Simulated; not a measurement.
# OsAlF5, PBE with spin-orbit coupling: a self-consistent calculation at fixed positions

Program: an electronic-structure code (development build), plane waves with its own PAW datasets. The cell is a known structure type with other elements put in, at an estimated volume. It was generated, and needn't be a real material.

## Input

Lengths are in Å, energies in eV and positions fractional. Keys for the starting density, mixing and convergence are left out.

```yaml
crystal:
  lattice:
    - [0.0, 0.0, 3.595762]
    - [3.754505, -3.134945, 1.797881]
    - [3.754505, 3.134945, -1.797881]
  atoms:
    - { symbol: Os, position: [0.0, 0.0, 0.0] }
    - { symbol: Al, position: [0.0, 0.5, 0.5] }
    - { symbol: F, position: [0.0, 0.742, 0.742] }
    - { symbol: F, position: [0.0, 0.258, 0.258] }
    - { symbol: F, position: [0.5, 0.5, 0.5] }
    - { symbol: F, position: [0.709, 0.791, 0.209] }
    - { symbol: F, position: [0.291, 0.209, 0.791] }
kpoints:
  mp_grid: { grid: [6, 4, 4], shift: [0.5, 0.0, 0.0] }
magnetization:
  noncollinear: true
  spin_orbit: true
scf:
  occupations: { method: cold, width: 0.0112 }
hamiltonian:
  pseudopotentials: { kind: paw_fr }
  xc: pbe
basis:
  ecutwfc: 420
```

## Result

- Free energy: -15993.1573 eV per cell, -2284.7368 eV per atom (its zero depends on the PAW datasets)
- Energy extrapolated to zero smearing: -15993.1573 eV per cell
- Valence electrons: 54
- k-points at the start of the run: 30
- Spin: spinor wavefunctions, with every site's spin moment under 0.01 μB

Electrons near each atom are the smooth valence density's integral over a sphere (radii in Å: Os 1.40, Al 1.40, F 0.96). The spheres may overlap, only waves up to 11 Å⁻¹ are summed, and the values aren't ionic charges.

| Atom | Electrons |
|---|---|
| Os 1 | 14.86 |
| Al 2 | 4.49 |
| F 3 | 6.83 |
| F 4 | 6.83 |
| F 5 | 6.83 |
| F 6 | 6.76 |
| F 7 | 6.76 |

Long-wave Fourier components of the smooth valence density, as its integral over the cell times exp(-iG·r), in electrons:

| h k l | d, Å | Re | Im |
|---|---|---|---|
| 0 0 1 | 4.813 | 7.33 | 0.00 |
| 0 1 0 | 4.813 | 7.33 | 0.00 |
| 0 1 1 | 3.755 | 17.6 | 0.00 |
| 1 0 -1 | 3.243 | 3.17 | 0.00 |
| 1 1 0 | 3.243 | 3.17 | 0.00 |
| 0 1 -1 | 3.135 | 16.9 | 0.00 |
| 1 0 0 | 3.119 | 12.7 | 0.00 |
| 1 1 -1 | 3.119 | 12.7 | 0.00 |
| 0 0 2 | 2.406 | -5.84 | 0.00 |
| 0 2 0 | 2.406 | -5.84 | 0.00 |
| 1 0 -2 | 2.399 | -9.39 | 0.00 |
| 1 1 1 | 2.399 | -9.39 | 0.00 |
| 1 2 0 | 2.399 | -9.39 | 0.00 |
| 1 -1 -1 | 2.399 | -9.39 | 0.00 |

A later search on this cell and these settings reached a state 9.6 meV per atom lower, so the state above isn't the ground state.
